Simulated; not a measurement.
# Fe2Cr4O8, PBE +U: a self-consistent calculation at fixed positions

Program: an electronic-structure code (development build), plane waves with its own PAW datasets. The cell matches entry 9007325 of the Crystallography Open Database, at 1.037 times its volume per atom.

## Input

Lengths are in Å, energies in eV and positions fractional. Keys for the starting density, mixing and convergence are left out.

```yaml
crystal:
  lattice:
    - [0.0, 4.23880029, 4.23880029]
    - [4.23880029, 0.0, 4.23880029]
    - [4.23880029, 4.23880029, 0.0]
  atoms:
    - { symbol: Fe, position: [0.125, 0.125, 0.125] }
    - { symbol: Fe, position: [0.875, 0.875, 0.875] }
    - { symbol: Cr, position: [0.5, 0.5, 0.5] }
    - { symbol: Cr, position: [0.0, 0.5, 0.5] }
    - { symbol: Cr, position: [0.5, 0.5, 0.0] }
    - { symbol: Cr, position: [0.5, 0.0, 0.5] }
    - { symbol: O, position: [0.26265, 0.26265, 0.26265] }
    - { symbol: O, position: [0.28795, 0.73735, 0.73735] }
    - { symbol: O, position: [0.26265, 0.26265, 0.71205] }
    - { symbol: O, position: [0.73735, 0.28795, 0.73735] }
    - { symbol: O, position: [0.71205, 0.26265, 0.26265] }
    - { symbol: O, position: [0.73735, 0.73735, 0.73735] }
    - { symbol: O, position: [0.26265, 0.71205, 0.26265] }
    - { symbol: O, position: [0.73735, 0.73735, 0.28795] }
kpoints:
  mp_grid: { grid: [4, 4, 4], shift: [0.0, 0.0, 0.0] }
magnetization:
  spin_polarized: true
scf:
  occupations: { method: cold, width: 0.0425 }
hamiltonian:
  pseudopotentials: { kind: paw }
  xc: pbe
  hubbard:
    projectors: all-electron-ortho-atomic
    sites:
      - { species: Cr, l: d, u_eff: 4.19 }
      - { species: Fe, l: d, u_eff: 4.17 }
basis:
  ecutwfc: 420
```

## Result

- Free energy: -27004.2141 eV per cell, -1928.8724 eV per atom (its zero depends on the PAW datasets)
- Energy extrapolated to zero smearing: -27004.2141 eV per cell
- Valence electrons: 136
- k-points at the start of the run: 36 (the crystal's symmetry wasn't imposed)
- Spin: collinear
- Total spin moment of the cell: about 4.0 μB

Electrons near each atom are the smooth valence density's integral over a sphere (radii in Å: Fe 1.40, Cr 1.40, O 0.95). The spheres may overlap, only waves up to 11 Å⁻¹ are summed, and the values aren't ionic charges. The spin moments are the program's own, from other spheres that don't overlap.

| Atom | Electrons | Spin moment, μB |
|---|---|---|
| Fe 1 | 15.49 | -3.31 |
| Fe 2 | 15.49 | -3.31 |
| Cr 3 | 13.88 | 2.51 |
| Cr 4 | 13.88 | 2.51 |
| Cr 5 | 13.88 | 2.51 |
| Cr 6 | 13.88 | 2.51 |
| O 7 | 5.76 | -0.07 |
| O 8 | 5.76 | -0.07 |
| O 9 | 5.76 | -0.07 |
| O 10 | 5.76 | -0.07 |
| O 11 | 5.76 | -0.07 |
| O 12 | 5.76 | -0.07 |
| O 13 | 5.76 | -0.07 |
| O 14 | 5.76 | -0.07 |

Long-wave Fourier components of the smooth valence density, as its integral over the cell times exp(-iG·r), in electrons:

| h k l | d, Å | Re | Im |
|---|---|---|---|
| 0 0 1 | 4.894 | -9.07 | 0.00 |
| 0 1 0 | 4.894 | -9.07 | 0.00 |
| 1 0 0 | 4.894 | -9.07 | 0.00 |
| 1 1 1 | 4.894 | 9.07 | 0.00 |
| 0 1 -1 | 2.997 | 23.4 | 0.00 |
| 1 0 -1 | 2.997 | 23.5 | 0.00 |
| 1 1 2 | 2.997 | -23.5 | 0.00 |
| 1 -1 0 | 2.997 | 23.5 | 0.00 |
| 1 2 1 | 2.997 | -23.5 | 0.00 |
| 2 1 1 | 2.997 | -23.4 | 0.00 |
| 0 1 2 | 2.556 | -30.0 | 0.00 |
| 0 2 1 | 2.556 | -30.0 | 0.00 |
| 1 0 2 | 2.556 | -29.8 | 0.00 |
| 1 1 -1 | 2.556 | 29.8 | 0.00 |

This state isn't known to be the ground state.
